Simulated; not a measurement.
# K2OsCl6, PBE: a self-consistent calculation at fixed positions

Program: an electronic-structure code (development build), plane waves with its own PAW datasets. The cell is strained, with displaced atoms. It was generated, and needn't be a real material.

## Input

Lengths are in Å, energies in eV and positions fractional. Keys for the starting density, mixing and convergence are left out.

```yaml
crystal:
  lattice:
    - [-0.013534, 5.079074, 4.814974]
    - [4.935516, 0.007582, 4.793858]
    - [4.815224, 4.937666, 0.127873]
  atoms:
    - { symbol: K, position: [0.257878, 0.246351, 0.254395] }
    - { symbol: K, position: [0.765761, 0.742304, 0.731604] }
    - { symbol: Os, position: [0.003, 0.99787, 0.021507] }
    - { symbol: Cl, position: [0.782825, 0.229303, 0.247953] }
    - { symbol: Cl, position: [0.242598, 0.762671, 0.221667] }
    - { symbol: Cl, position: [0.225461, 0.769132, 0.74672] }
    - { symbol: Cl, position: [0.767634, 0.244251, 0.735331] }
    - { symbol: Cl, position: [0.256098, 0.235535, 0.745099] }
    - { symbol: Cl, position: [0.764326, 0.781209, 0.225235] }
kpoints:
  mp_grid: { grid: [3, 3, 4], shift: [0.0, 0.5, 0.5] }
magnetization:
  spin_polarized: false
scf:
  occupations: { method: fermi_dirac }
  lower_state_search: "off"
hamiltonian:
  pseudopotentials: { kind: paw }
  xc: pbe
basis:
  ecutwfc: 420
```

## Result

- Free energy: -20946.7281 eV per cell, -2327.4142 eV per atom (its zero depends on the PAW datasets)
- Energy extrapolated to zero smearing: -20946.5784 eV per cell
- Valence electrons: 76
- k-points at the start of the run: 18
- Spin: not polarised

Electrons near each atom are the smooth valence density's integral over a sphere (radii in Å: K 1.40, Os 1.40, Cl 1.28). The spheres may overlap, only waves up to 11 Å⁻¹ are summed, and the values aren't ionic charges.

| Atom | Electrons |
|---|---|
| K 1 | 7.79 |
| K 2 | 7.79 |
| Os 3 | 15.06 |
| Cl 4 | 6.31 |
| Cl 5 | 6.33 |
| Cl 6 | 6.21 |
| Cl 7 | 6.18 |
| Cl 8 | 6.26 |
| Cl 9 | 6.36 |

Long-wave Fourier components of the smooth valence density, as the integral over the cell of the density times exp(-iG·r), in electrons:

| h k l | d, Å | Re | Im |
|---|---|---|---|
| 1 0 0 | 5.689 | 17.0 | -0.40 |
| 1 1 1 | 5.675 | 15.3 | -1.70 |
| 0 1 0 | 5.659 | 16.9 | 0.01 |
| 0 0 1 | 5.476 | 13.1 | -1.48 |
| 1 0 1 | 5.001 | 9.53 | -2.45 |
| 0 1 1 | 4.880 | 9.56 | -1.21 |
| 1 1 0 | 4.738 | 9.71 | 0.89 |
| 1 -1 0 | 3.542 | 13.5 | -1.36 |
| 2 1 1 | 3.494 | 12.9 | -2.35 |
| 1 1 2 | 3.446 | 12.7 | -3.59 |
| 1 2 1 | 3.439 | 13.2 | 0.25 |
| 0 1 -1 | 3.388 | 13.1 | 3.77 |
| 1 0 -1 | 3.361 | 12.8 | 0.16 |
| 2 0 1 | 3.037 | 10.2 | -1.81 |

This state isn't known to be the ground state.
